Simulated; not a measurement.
# S8PbMo6, r2SCAN: a self-consistent calculation at fixed positions

Program: an electronic-structure code (development build), plane waves with its own PAW datasets. The cell is strained, with displaced atoms. It was generated, and needn't be a real material.

## Input

Lengths are in Å, energies in eV and positions fractional. Keys for the starting density, mixing and convergence are left out.

```yaml
crystal:
  lattice:
    - [4.74827, 2.828297, 3.859062]
    - [-4.491222, 2.570848, 3.72834]
    - [-0.094434, -5.624749, 3.950755]
  atoms:
    - { symbol: S, position: [0.24644, 0.234569, 0.242928] }
    - { symbol: S, position: [0.759635, 0.747145, 0.765582] }
    - { symbol: S, position: [0.384333, 0.122372, 0.72832] }
    - { symbol: S, position: [0.738649, 0.378805, 0.116029] }
    - { symbol: S, position: [0.12274, 0.735734, 0.375826] }
    - { symbol: S, position: [0.621465, 0.88367, 0.259464] }
    - { symbol: S, position: [0.259414, 0.623702, 0.859629] }
    - { symbol: S, position: [0.86959, 0.253189, 0.627966] }
    - { symbol: Pb, position: [0.002532, 0.003834, 0.991463] }
    - { symbol: Mo, position: [0.215084, 0.403453, 0.56922] }
    - { symbol: Mo, position: [0.573613, 0.21733, 0.423332] }
    - { symbol: Mo, position: [0.412321, 0.573703, 0.236129] }
    - { symbol: Mo, position: [0.768885, 0.576588, 0.429928] }
    - { symbol: Mo, position: [0.430142, 0.775946, 0.577867] }
    - { symbol: Mo, position: [0.583007, 0.437335, 0.786514] }
kpoints:
  mp_grid: { grid: [3, 3, 3], shift: [0.5, 0.5, 0.5] }
magnetization:
  spin_polarized: false
scf:
  occupations: { method: gaussian, width: 0.1564 }
  lower_state_search: "off"
hamiltonian:
  pseudopotentials: { kind: paw }
  xc: r2scan
basis:
  ecutwfc: 500
```

## Result

- Free energy: -48983.4020 eV per cell, -3265.5601 eV per atom (its zero depends on the PAW datasets)
- Energy extrapolated to zero smearing: -48983.3478 eV per cell
- Valence electrons: 146
- k-points at the start of the run: 14
- Spin: not polarised

Electrons near each atom are the smooth valence density's integral over a sphere (radii in Å: S 1.32, Pb 1.40, Mo 1.40). The spheres may overlap, only waves up to 11 Å⁻¹ are summed, and the values aren't ionic charges.

| Atom | Electrons |
|---|---|
| S 1 | 5.46 |
| S 2 | 5.49 |
| S 3 | 5.58 |
| S 4 | 5.42 |
| S 5 | 5.49 |
| S 6 | 5.52 |
| S 7 | 5.45 |
| S 8 | 5.50 |
| Pb 9 | 11.80 |
| Mo 10 | 12.74 |
| Mo 11 | 12.78 |
| Mo 12 | 12.75 |
| Mo 13 | 12.73 |
| Mo 14 | 12.78 |
| Mo 15 | 12.79 |

Long-wave Fourier components of the smooth valence density, as the integral over the cell of the density times exp(-iG·r), in electrons:

| h k l | d, Å | Re | Im |
|---|---|---|---|
| 0 0 1 | 6.871 | -28.6 | 0.93 |
| 1 0 0 | 6.739 | -27.6 | 0.26 |
| 0 1 0 | 6.377 | -26.4 | -0.79 |
| 1 0 -1 | 4.870 | 16.2 | 0.11 |
| 1 0 1 | 4.754 | 19.0 | 2.06 |
| 0 1 1 | 4.712 | 18.6 | 0.23 |
| 1 1 0 | 4.651 | 18.3 | -2.04 |
| 0 1 -1 | 4.637 | 13.3 | 0.43 |
| 1 -1 0 | 4.613 | 13.7 | 0.36 |
| 1 -1 -1 | 3.881 | 14.9 | -2.39 |
| 1 1 -1 | 3.860 | 14.8 | -0.20 |
| 1 1 1 | 3.843 | 23.0 | 0.33 |
| 1 -1 1 | 3.781 | 15.7 | -0.25 |
| 0 0 2 | 3.436 | 0.08 | 3.10 |

This state isn't known to be the ground state.
